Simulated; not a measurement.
# SrSb2O6, r2SCAN: a self-consistent calculation at fixed positions

Program: an electronic-structure code (development build), plane waves with its own PAW datasets. The cell is strained, with displaced atoms. It was generated, and needn't be a real material.

## Input

Lengths are in Å, energies in eV and positions fractional. Keys for the starting density, mixing and convergence are left out.

```yaml
crystal:
  lattice:
    - [2.709657, 4.617371, -0.030496]
    - [-2.582497, 4.543955, -0.009273]
    - [-0.021599, -0.023368, 5.245045]
  atoms:
    - { symbol: Sr, position: [0.970592, 0.020192, 0.009354] }
    - { symbol: Sb, position: [0.333088, 0.339784, 0.465177] }
    - { symbol: Sb, position: [0.668634, 0.656799, 0.511744] }
    - { symbol: O, position: [0.336986, 0.64833, 0.302468] }
    - { symbol: O, position: [0.005126, 0.406319, 0.294532] }
    - { symbol: O, position: [0.624272, 0.002847, 0.331769] }
    - { symbol: O, position: [0.976197, 0.640517, 0.73572] }
    - { symbol: O, position: [0.648514, 0.392149, 0.706964] }
    - { symbol: O, position: [0.341585, 0.052154, 0.698065] }
kpoints:
  mp_grid: { grid: [4, 4, 4], shift: [0.0, 0.0, 0.0] }
magnetization:
  spin_polarized: false
scf:
  occupations: { method: fermi_dirac }
  lower_state_search: "off"
hamiltonian:
  pseudopotentials: { kind: paw }
  xc: r2scan
basis:
  ecutwfc: 500
```

## Result

- Free energy: -19965.4112 eV per cell, -2218.3790 eV per atom (its zero depends on the PAW datasets)
- Energy extrapolated to zero smearing: -19965.4112 eV per cell
- Valence electrons: 76
- k-points at the start of the run: 36
- Spin: not polarised

Electrons near each atom are the smooth valence density's integral over a sphere (radii in Å: Sr 1.40, Sb 1.40, O 0.95). The spheres may overlap, only waves up to 11 Å⁻¹ are summed, and the values aren't ionic charges.

| Atom | Electrons |
|---|---|
| Sr 1 | 8.04 |
| Sb 2 | 14.49 |
| Sb 3 | 14.18 |
| O 4 | 5.85 |
| O 5 | 5.91 |
| O 6 | 5.94 |
| O 7 | 5.73 |
| O 8 | 5.88 |
| O 9 | 5.77 |

Long-wave Fourier components of the smooth valence density, as its integral over the cell times exp(-iG·r), in electrons:

| h k l | d, Å | Re | Im |
|---|---|---|---|
| 0 0 1 | 5.245 | -26.0 | -1.20 |
| 1 0 0 | 4.637 | -6.40 | 0.92 |
| 1 1 0 | 4.579 | -9.72 | 0.78 |
| 0 1 0 | 4.527 | -10.3 | -0.66 |
| 1 0 -1 | 3.494 | 21.3 | 0.09 |
| 1 1 -1 | 3.464 | 11.3 | 0.43 |
| 1 0 1 | 3.455 | 12.9 | 1.29 |
| 1 1 1 | 3.435 | 19.8 | 0.33 |
| 0 1 1 | 3.431 | 14.3 | 0.20 |
| 0 1 -1 | 3.423 | 15.6 | -0.63 |
| 2 1 0 | 2.676 | 8.78 | 1.24 |
| 1 -1 0 | 2.645 | 8.21 | -1.59 |
| 0 0 2 | 2.622 | -0.90 | 4.55 |
| 1 2 0 | 2.613 | 7.56 | 2.69 |

This state isn't known to be the ground state.
